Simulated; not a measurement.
# Ir2Mg6, PBE: a self-consistent calculation at fixed positions

Program: an electronic-structure code (development build), plane waves with its own PAW datasets. The cell is a crystal's, with a point defect. It was generated, and needn't be a real material.

## Input

Lengths are in Å, energies in eV and positions fractional. Keys for the starting density, mixing and convergence are left out.

```yaml
crystal:
  lattice:
    - [4.72862, 0.02309, 0.041847]
    - [-2.344314, 4.079465, -0.020804]
    - [0.0757, 0.000249, 8.30888]
  atoms:
    - { symbol: Ir, position: [0.315526, 0.694164, 0.58764] }
    - { symbol: Mg, position: [0.689665, 0.334208, 0.087835] }
    - { symbol: Mg, position: [0.330278, 0.674622, 0.904494] }
    - { symbol: Mg, position: [0.668007, 0.341592, 0.430518] }
    - { symbol: Mg, position: [0.988256, 0.951891, 0.253787] }
    - { symbol: Mg, position: [0.008043, 0.010355, 0.744411] }
    - { symbol: Ir, position: [0.317129, 0.642749, 0.263374] }
    - { symbol: Mg, position: [0.648977, 0.329715, 0.751203] }
kpoints:
  mp_grid: { grid: [5, 5, 2], shift: [0.5, 0.5, 0.5] }
magnetization:
  spin_polarized: false
scf:
  occupations: { method: fermi_dirac }
  lower_state_search: "off"
hamiltonian:
  pseudopotentials: { kind: paw }
  xc: pbe
basis:
  ecutwfc: 420
```

## Result

- Free energy: -35413.8109 eV per cell, -4426.7264 eV per atom (its zero depends on the PAW datasets)
- Energy extrapolated to zero smearing: -35413.7365 eV per cell
- Valence electrons: 94
- k-points at the start of the run: 25
- Spin: not polarised

Electrons near each atom are the smooth valence density's integral over a sphere (radii in Å: Ir 1.40, Mg 1.40). The spheres may overlap, only waves up to 11 Å⁻¹ are summed, and the values aren't ionic charges.

| Atom | Electrons |
|---|---|
| Ir 1 | 15.77 |
| Mg 2 | 8.95 |
| Mg 3 | 9.06 |
| Mg 4 | 8.96 |
| Mg 5 | 9.05 |
| Mg 6 | 8.99 |
| Ir 7 | 15.83 |
| Mg 8 | 9.14 |

Long-wave Fourier components of the smooth valence density, as its integral over the cell times exp(-iG·r), in electrons:

| h k l | d, Å | Re | Im |
|---|---|---|---|
| 0 0 1 | 8.308 | -8.05 | -1.70 |
| 0 0 2 | 4.154 | -19.4 | -2.95 |
| 1 0 0 | 4.111 | -9.86 | -9.24 |
| 0 1 0 | 4.091 | -12.6 | 10.2 |
| 1 -1 0 | 4.076 | -15.7 | 4.24 |
| 1 0 1 | 3.708 | 1.96 | 3.36 |
| 1 -1 1 | 3.682 | 4.52 | -2.15 |
| 0 1 -1 | 3.670 | -1.70 | -8.10 |
| 0 1 1 | 3.670 | 3.96 | -0.75 |
| 1 0 -1 | 3.662 | 1.72 | 5.85 |
| 1 -1 -1 | 3.637 | 1.22 | -0.84 |
| 1 0 2 | 2.945 | -12.0 | 2.68 |
| 1 -1 2 | 2.932 | -15.9 | 1.01 |
| 0 1 -2 | 2.915 | -11.1 | -2.11 |

This state isn't known to be the ground state.
